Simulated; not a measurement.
# Na2O, Hartree-Fock: a self-consistent calculation at fixed positions

Program: an electronic-structure code (development build), plane waves with its own PAW datasets. The cell is a known structure type with other elements put in, at an estimated volume. It was generated, and needn't be a real material.

## Input

Lengths are in Å, energies in eV and positions fractional. Keys for the starting density, mixing and convergence are left out.

```yaml
crystal:
  lattice:
    - [1.706416, 2.955596, 0.0]
    - [-1.706416, 2.955596, 0.0]
    - [0.0, -1.970398, 5.075947]
  atoms:
    - { symbol: Na, position: [0.256, 0.256, 0.768] }
    - { symbol: Na, position: [0.744, 0.744, 0.232] }
    - { symbol: O, position: [0.0, 0.0, 0.0] }
kpoints:
  mp_grid: { grid: [4, 4, 2], shift: [0, 0, 0] }
magnetization:
  spin_polarized: false
scf:
  occupations: { method: fermi_dirac }
hamiltonian:
  pseudopotentials: { kind: paw }
  xc: hf
basis:
  ecutwfc: 420
```

## Result

The hybrid ran on the mesh above. Its free energy and density were then corrected to a 6×6×4 mesh, by adding the change that a PBE run showed between the two meshes.

- Free energy: -3513.4405 eV per cell, -1171.1468 eV per atom (its zero depends on the PAW datasets)
- Valence electrons: 24
- k-points at the start of the run: 14
- Spin: not polarised

Electrons near each atom are the smooth valence density's integral over a sphere (radii in Å: Na 1.40, O 0.95). The spheres may overlap, only waves up to 11 Å⁻¹ are summed, and the values aren't ionic charges.

| Atom | Electrons |
|---|---|
| Na 1 | 8.43 |
| Na 2 | 8.43 |
| O 3 | 5.69 |

Long-wave Fourier components of the smooth valence density, as the integral over the cell of the density times exp(-iG·r), in electrons:

| h k l | d, Å | Re | Im |
|---|---|---|---|
| 0 0 1 | 5.076 | 7.96 | 0.00 |
| 0 1 0 | 2.901 | 4.14 | 0.00 |
| 1 0 0 | 2.901 | 4.14 | 0.00 |
| 1 1 -1 | 2.901 | 4.14 | 0.00 |
| 0 1 -1 | 2.755 | -8.50 | 0.00 |
| 1 0 -1 | 2.755 | -8.50 | 0.00 |
| 1 1 0 | 2.755 | -8.50 | 0.00 |
| 0 0 2 | 2.538 | -8.21 | 0.00 |
| 0 1 1 | 2.335 | 15.4 | 0.00 |
| 1 0 1 | 2.335 | 15.4 | 0.00 |
| 1 1 -2 | 2.335 | 15.4 | 0.00 |
| 0 1 -2 | 2.121 | 1.15 | 0.00 |
| 1 0 -2 | 2.121 | 1.15 | 0.00 |
| 1 1 1 | 2.121 | 1.15 | 0.00 |

This state isn't known to be the ground state.
